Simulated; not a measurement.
# BiPd2CoRbClO4, PBE: a self-consistent calculation at fixed positions

Program: an electronic-structure code (development build), plane waves with its own PAW datasets. The cell is a stack of two films. It was generated, and needn't be a real material.

## Input

Lengths are in Å, energies in eV and positions fractional. Keys for the starting density, mixing and convergence are left out.

```yaml
crystal:
  lattice:
    - [5.004578, 0.063956, -0.086892]
    - [2.557676, 4.433985, -0.056276]
    - [-0.154425, -0.02633, 9.055146]
  atoms:
    - { symbol: Bi, position: [0.835737, 0.295328, 0.047859] }
    - { symbol: Pd, position: [0.17705, 0.600449, 0.123498] }
    - { symbol: Pd, position: [0.845019, 0.264235, 0.315546] }
    - { symbol: Co, position: [0.48268, 0.974666, 0.225081] }
    - { symbol: Rb, position: [0.533325, 0.664773, 0.785778] }
    - { symbol: Cl, position: [0.877381, 0.970319, 0.491298] }
    - { symbol: O, position: [0.031687, 0.145906, 0.574305] }
    - { symbol: O, position: [0.015176, 0.655402, 0.56858] }
    - { symbol: O, position: [0.524091, 0.168503, 0.580607] }
    - { symbol: O, position: [0.221096, 0.29432, 0.858208] }
kpoints:
  mp_grid: { grid: [4, 4, 2], shift: [0.5, 0.5, 0.0] }
magnetization:
  spin_polarized: true
  magnetic_field: -4.05
scf:
  occupations: { method: gaussian, width: 0.1318 }
hamiltonian:
  pseudopotentials: { kind: paw }
  xc: pbe
basis:
  ecutwfc: 420
```

## Result

- Free energy: -38070.2980 eV per cell, -3807.0298 eV per atom (its zero depends on the PAW datasets)
- Energy extrapolated to zero smearing: -38070.2752 eV per cell
- Valence electrons: 108
- k-points at the start of the run: 16
- Spin: collinear
- Total spin moment of the cell: about -1.7 μB

Electrons near each atom are the smooth valence density's integral over a sphere (radii in Å: Bi 1.40, Pd 1.40, Co 1.39, Rb 1.40, Cl 1.28, O 0.95). The spheres may overlap, only waves up to 11 Å⁻¹ are summed, and the values aren't ionic charges. The spin moments are the program's own, from other spheres that don't overlap.

| Atom | Electrons | Spin moment, μB |
|---|---|---|
| Bi 1 | 12.84 | 0.01 |
| Pd 2 | 17.02 | 0.05 |
| Pd 3 | 17.43 | -0.06 |
| Co 4 | 15.82 | -2.18 |
| Rb 5 | 7.49 | 0.00 |
| Cl 6 | 7.79 | 0.00 |
| O 7 | 5.63 | 0.00 |
| O 8 | 5.68 | -0.01 |
| O 9 | 5.48 | -0.05 |
| O 10 | 5.30 | 0.48 |

Long-wave Fourier components of the smooth valence density, as its integral over the cell times exp(-iG·r), in electrons:

| h k l | d, Å | Re | Im |
|---|---|---|---|
| 0 0 1 | 9.051 | 4.53 | -27.7 |
| 0 0 2 | 4.526 | -7.18 | -19.0 |
| 0 1 0 | 4.401 | 1.10 | -17.4 |
| 1 1 0 | 4.396 | 4.32 | -3.04 |
| 1 0 0 | 4.302 | 9.15 | 4.92 |
| 1 1 -1 | 4.006 | -0.23 | 0.59 |
| 0 1 -1 | 3.966 | -9.93 | 9.88 |
| 0 1 1 | 3.950 | -22.2 | -3.18 |
| 1 0 -1 | 3.927 | -10.3 | -8.56 |
| 1 1 1 | 3.905 | -3.16 | -6.27 |
| 1 0 1 | 3.845 | 1.67 | -12.5 |
| 1 1 -2 | 3.206 | -6.99 | 9.55 |
| 0 1 -2 | 3.163 | -18.0 | -6.24 |
| 1 0 -2 | 3.161 | 31.6 | 4.80 |

This state isn't known to be the ground state.
